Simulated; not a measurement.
# Ag2O4Fe2, a composed functional +U: a self-consistent calculation at fixed positions

Program: an electronic-structure code (development build), plane waves with its own PAW datasets. The cell is strained, with displaced atoms. It was generated, and needn't be a real material.

## Input

Lengths are in Å, energies in eV and positions fractional. Keys for the starting density, mixing and convergence are left out.

```yaml
crystal:
  lattice:
    - [4.655862, 2.599842, -0.092745]
    - [-1.539591, 2.57843, -0.007011]
    - [1.464549, 0.79964, 6.371001]
  atoms:
    - { symbol: Ag, position: [0.979241, 0.055552, 0.01397] }
    - { symbol: Ag, position: [0.492768, 0.512052, 0.003207] }
    - { symbol: O, position: [0.375541, 0.542511, 0.322332] }
    - { symbol: O, position: [0.891095, 0.989589, 0.32182] }
    - { symbol: O, position: [0.111193, 0.04851, 0.673309] }
    - { symbol: O, position: [0.598494, 0.516515, 0.664785] }
    - { symbol: Fe, position: [0.009474, 0.491938, 0.495802] }
    - { symbol: Fe, position: [0.518371, 0.985819, 0.491007] }
kpoints:
  mp_grid: { grid: [4, 6, 3], shift: [0.5, 0.0, 0.0] }
magnetization:
  spin_polarized: false
scf:
  occupations: { method: fermi_dirac, width: 0.0754 }
  lower_state_search: "off"
hamiltonian:
  pseudopotentials: { kind: paw }
  xc: { exchange: r2scan, correlation: pbesol }
  hubbard:
    projectors: all-electron-ortho-atomic
    sites:
      - { species: Fe, l: d, u_eff: 3.36 }
      - { species: O, l: p, u_eff: 4.08 }
basis:
  ecutwfc: 500
```

## Result

- Free energy: -26468.9877 eV per cell, -3308.6235 eV per atom (its zero depends on the PAW datasets)
- Energy extrapolated to zero smearing: -26468.9130 eV per cell
- Valence electrons: 94
- k-points at the start of the run: 36
- Spin: not polarised

Electrons near each atom are the smooth valence density's integral over a sphere (radii in Å: Ag 1.40, O 0.95, Fe 1.40). The spheres may overlap, only waves up to 11 Å⁻¹ are summed, and the values aren't ionic charges.

| Atom | Electrons |
|---|---|
| Ag 1 | 18.07 |
| Ag 2 | 18.02 |
| O 3 | 5.73 |
| O 4 | 5.77 |
| O 5 | 5.69 |
| O 6 | 5.71 |
| Fe 7 | 15.66 |
| Fe 8 | 15.72 |

Eigenvalues of the Hubbard occupation matrices (for one spin):

- O 3 2p: 0.82 0.87 0.88
- O 4 2p: 0.81 0.88 0.90
- O 5 2p: 0.82 0.87 0.88
- O 6 2p: 0.82 0.87 0.88
- Fe 7 3d: 0.16 0.20 0.75 0.98 0.99
- Fe 8 3d: 0.17 0.20 0.74 0.98 0.99

Long-wave Fourier components of the smooth valence density, as its integral over the cell times exp(-iG·r), in electrons:

| h k l | d, Å | Re | Im |
|---|---|---|---|
| 0 0 1 | 6.399 | -5.50 | -3.31 |
| 1 0 0 | 5.180 | 0.06 | 1.38 |
| 1 0 1 | 4.592 | 0.20 | -0.31 |
| 1 0 -1 | 3.629 | -0.36 | 1.69 |
| 0 0 2 | 3.200 | 38.4 | -1.51 |
| 1 0 2 | 3.065 | -0.28 | 0.58 |
| 0 1 0 | 3.002 | -0.80 | -2.30 |
| 0 1 -1 | 2.723 | -2.14 | -2.53 |
| 0 1 1 | 2.712 | 1.25 | -4.97 |
| 1 -1 0 | 2.628 | 13.5 | 12.2 |
| 2 0 1 | 2.626 | 14.6 | 6.85 |
| 2 0 0 | 2.590 | 45.0 | 0.51 |
| 1 1 0 | 2.567 | 13.0 | -3.71 |
| 1 -1 1 | 2.545 | 43.8 | 3.64 |

This state isn't known to be the ground state.
